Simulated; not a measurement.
# Yb2S4Rb2, r2SCAN: a self-consistent calculation at fixed positions

Program: an electronic-structure code (development build), plane waves with its own PAW datasets. The cell is strained, with displaced atoms. It was generated, and needn't be a real material.

## Input

Lengths are in Å, energies in eV and positions fractional. Keys for the starting density, mixing and convergence are left out.

```yaml
crystal:
  lattice:
    - [6.06622, 3.535397, 0.044421]
    - [-1.912974, 3.346431, -0.06608]
    - [2.126902, 1.094216, 7.621292]
  atoms:
    - { symbol: Yb, position: [0.996891, 0.512044, 0.493207], spin: 1.0 }
    - { symbol: Yb, position: [0.50662, 0.974275, 0.488551], spin: -1.0 }
    - { symbol: S, position: [0.284299, 0.488182, 0.692326], spin: 0.0 }
    - { symbol: S, position: [0.761047, 0.996868, 0.694417], spin: 0.0 }
    - { symbol: S, position: [0.228853, 0.000527, 0.30671], spin: 0.0 }
    - { symbol: S, position: [0.736715, 0.503664, 0.310374], spin: 0.0 }
    - { symbol: Rb, position: [0.997582, 6.8e-05, 0.007299], spin: 0.0 }
    - { symbol: Rb, position: [0.493068, 0.48102, 0.008248], spin: 0.0 }
kpoints:
  mp_grid: { grid: [3, 5, 3], shift: [0.0, 0.0, 0.5] }
magnetization:
  spin_polarized: true
scf:
  occupations: { method: gaussian, width: 0.0508 }
hamiltonian:
  pseudopotentials: { kind: paw }
  xc: r2scan
basis:
  ecutwfc: 500
```

## Result

- Free energy: -37805.8043 eV per cell, -4725.7255 eV per atom (its zero depends on the PAW datasets)
- Energy extrapolated to zero smearing: -37805.7994 eV per cell
- Valence electrons: 90
- k-points at the start of the run: 23
- Spin: collinear
- Total spin moment of the cell: about 0.0 μB

Electrons near each atom are the smooth valence density's integral over a sphere (radii in Å: Yb 1.40, S 1.32, Rb 1.40). The spheres may overlap, only waves up to 11 Å⁻¹ are summed, and the values aren't ionic charges. The spin moments are the program's own, from other spheres that don't overlap.

| Atom | Electrons | Spin moment, μB |
|---|---|---|
| Yb 1 | 21.93 | 0.75 |
| Yb 2 | 21.97 | -0.77 |
| S 3 | 5.38 | -0.04 |
| S 4 | 5.40 | 0.03 |
| S 5 | 5.45 | 0.02 |
| S 6 | 5.49 | -0.02 |
| Rb 7 | 7.49 | 0.00 |
| Rb 8 | 7.50 | 0.00 |

Long-wave Fourier components of the smooth valence density, as the integral over the cell of the density times exp(-iG·r), in electrons:

| h k l | d, Å | Re | Im |
|---|---|---|---|
| 0 0 1 | 7.603 | -36.6 | -3.19 |
| 1 0 0 | 6.686 | -0.49 | 1.23 |
| 1 0 1 | 6.013 | 0.07 | -1.86 |
| 1 0 -1 | 4.398 | 0.17 | -1.26 |
| 0 1 0 | 3.853 | -0.14 | 3.61 |
| 1 0 2 | 3.848 | 0.07 | 0.43 |
| 0 0 2 | 3.801 | 35.8 | 3.30 |
| 0 1 -1 | 3.484 | -0.11 | -4.27 |
| 2 0 1 | 3.476 | -23.8 | -1.12 |
| 0 1 1 | 3.391 | 0.81 | -5.12 |
| 1 1 0 | 3.365 | -23.8 | -0.30 |
| 2 0 0 | 3.343 | 31.7 | 0.21 |
| 1 -1 0 | 3.312 | -22.5 | 1.42 |
| 1 -1 1 | 3.259 | 31.0 | -0.13 |

This state isn't known to be the ground state.
